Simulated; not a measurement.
# Cu4O8H8, PBE +U: a self-consistent calculation at fixed positions

Program: an electronic-structure code (development build), plane waves with its own PAW datasets. The cell is a known structure type with other elements put in, at an estimated volume. It was generated, and needn't be a real material.

## Input

Lengths are in Å, energies in eV and positions fractional. Keys for the starting density, mixing and convergence are left out.

```yaml
crystal:
  lattice:
    - [3.14680213, 0.0, 0.0]
    - [1.57340056, -6.4217308, 0.0]
    - [0.0, 0.0, -7.94593138]
  atoms:
    - { symbol: Cu, position: [0.6863, 0.6274, 0.375], spin: 1.0 }
    - { symbol: Cu, position: [0.6863, 0.6274, 0.875], spin: -1.0 }
    - { symbol: Cu, position: [0.3137, 0.3726, 0.125], spin: 1.0 }
    - { symbol: Cu, position: [0.3137, 0.3726, 0.625], spin: -1.0 }
    - { symbol: O, position: [0.2842, 0.4316, 0.375] }
    - { symbol: O, position: [0.2842, 0.4316, 0.875] }
    - { symbol: O, position: [0.7158, 0.5684, 0.125] }
    - { symbol: O, position: [0.7158, 0.5684, 0.625] }
    - { symbol: O, position: [0.0724, 0.8552, 0.375] }
    - { symbol: O, position: [0.0724, 0.8552, 0.875] }
    - { symbol: O, position: [0.9276, 0.1448, 0.125] }
    - { symbol: O, position: [0.9276, 0.1448, 0.625] }
    - { symbol: H, position: [0.006582, 0.986836, 0.3091255] }
    - { symbol: H, position: [0.006582, 0.986836, 0.8091255] }
    - { symbol: H, position: [0.993418, 0.013164, 0.0591255] }
    - { symbol: H, position: [0.993418, 0.013164, 0.5591255] }
    - { symbol: H, position: [0.993418, 0.013164, 0.1908745] }
    - { symbol: H, position: [0.993418, 0.013164, 0.6908745] }
    - { symbol: H, position: [0.006582, 0.986836, 0.4408745] }
    - { symbol: H, position: [0.006582, 0.986836, 0.9408745] }
kpoints:
  mp_grid: { grid: [6, 3, 3], shift: [0.0, 0.5, 0.5] }
magnetization:
  spin_polarized: true
scf:
  occupations: { method: fermi_dirac }
hamiltonian:
  pseudopotentials: { kind: paw }
  xc: pbe
  hubbard:
    projectors: all-electron-ortho-atomic
    sites: [{ species: Cu, l: d, u_eff: 5.46 }]
basis:
  ecutwfc: 420
```

## Result

- Free energy: -31143.4864 eV per cell, -1557.1743 eV per atom (its zero depends on the PAW datasets)
- Energy extrapolated to zero smearing: -31143.4507 eV per cell
- Valence electrons: 132
- k-points at the start of the run: 28
- Spin: collinear
- Total spin moment of the cell: about 0.0 μB

Electrons near each atom are the smooth valence density's integral over a sphere (radii in Å: Cu 1.40, O 0.95, H 0.66). The spheres may overlap, only waves up to 11 Å⁻¹ are summed, and the values aren't ionic charges. The spin moments are the program's own, from other spheres that don't overlap.

| Atom | Electrons | Spin moment, μB |
|---|---|---|
| Cu 1 | 18.95 | 0.49 |
| Cu 2 | 18.95 | -0.49 |
| Cu 3 | 18.95 | 0.49 |
| Cu 4 | 18.95 | -0.49 |
| O 5 | 5.63 | 0.15 |
| O 6 | 5.63 | -0.15 |
| O 7 | 5.63 | 0.15 |
| O 8 | 5.63 | -0.15 |
| O 9 | 5.97 | 0.00 |
| O 10 | 5.97 | 0.00 |
| O 11 | 5.97 | 0.00 |
| O 12 | 5.97 | 0.00 |
| H 13 | 1.13 | 0.00 |
| H 14 | 1.13 | 0.00 |
| H 15 | 1.13 | 0.00 |
| H 16 | 1.13 | 0.00 |
| H 17 | 1.13 | 0.00 |
| H 18 | 1.13 | 0.00 |
| H 19 | 1.13 | 0.00 |
| H 20 | 1.13 | 0.00 |

Long-wave Fourier components of the smooth valence density, as its integral over the cell times exp(-iG·r), in electrons:

| h k l | d, Å | Re | Im |
|---|---|---|---|
| 0 1 0 | 6.422 | -50.0 | 0.00 |
| 0 1 2 | 3.379 | -50.8 | 0.00 |
| 0 1 -2 | 3.379 | 50.8 | 0.00 |
| 0 2 0 | 3.211 | 10.2 | 0.00 |
| 1 0 0 | 3.056 | -6.44 | 0.00 |
| 1 1 0 | 3.056 | -6.44 | 0.00 |
| 1 2 0 | 2.535 | 66.2 | 0.00 |
| 1 -1 0 | 2.535 | 66.2 | 0.00 |
| 0 2 2 | 2.497 | 25.4 | 0.00 |
| 0 2 -2 | 2.497 | -25.4 | 0.00 |
| 1 0 2 | 2.422 | -26.6 | 0.00 |
| 1 0 -2 | 2.422 | 26.7 | 0.00 |
| 1 1 2 | 2.422 | 26.7 | 0.00 |
| 1 1 -2 | 2.422 | -26.6 | 0.00 |

This state isn't known to be the ground state.
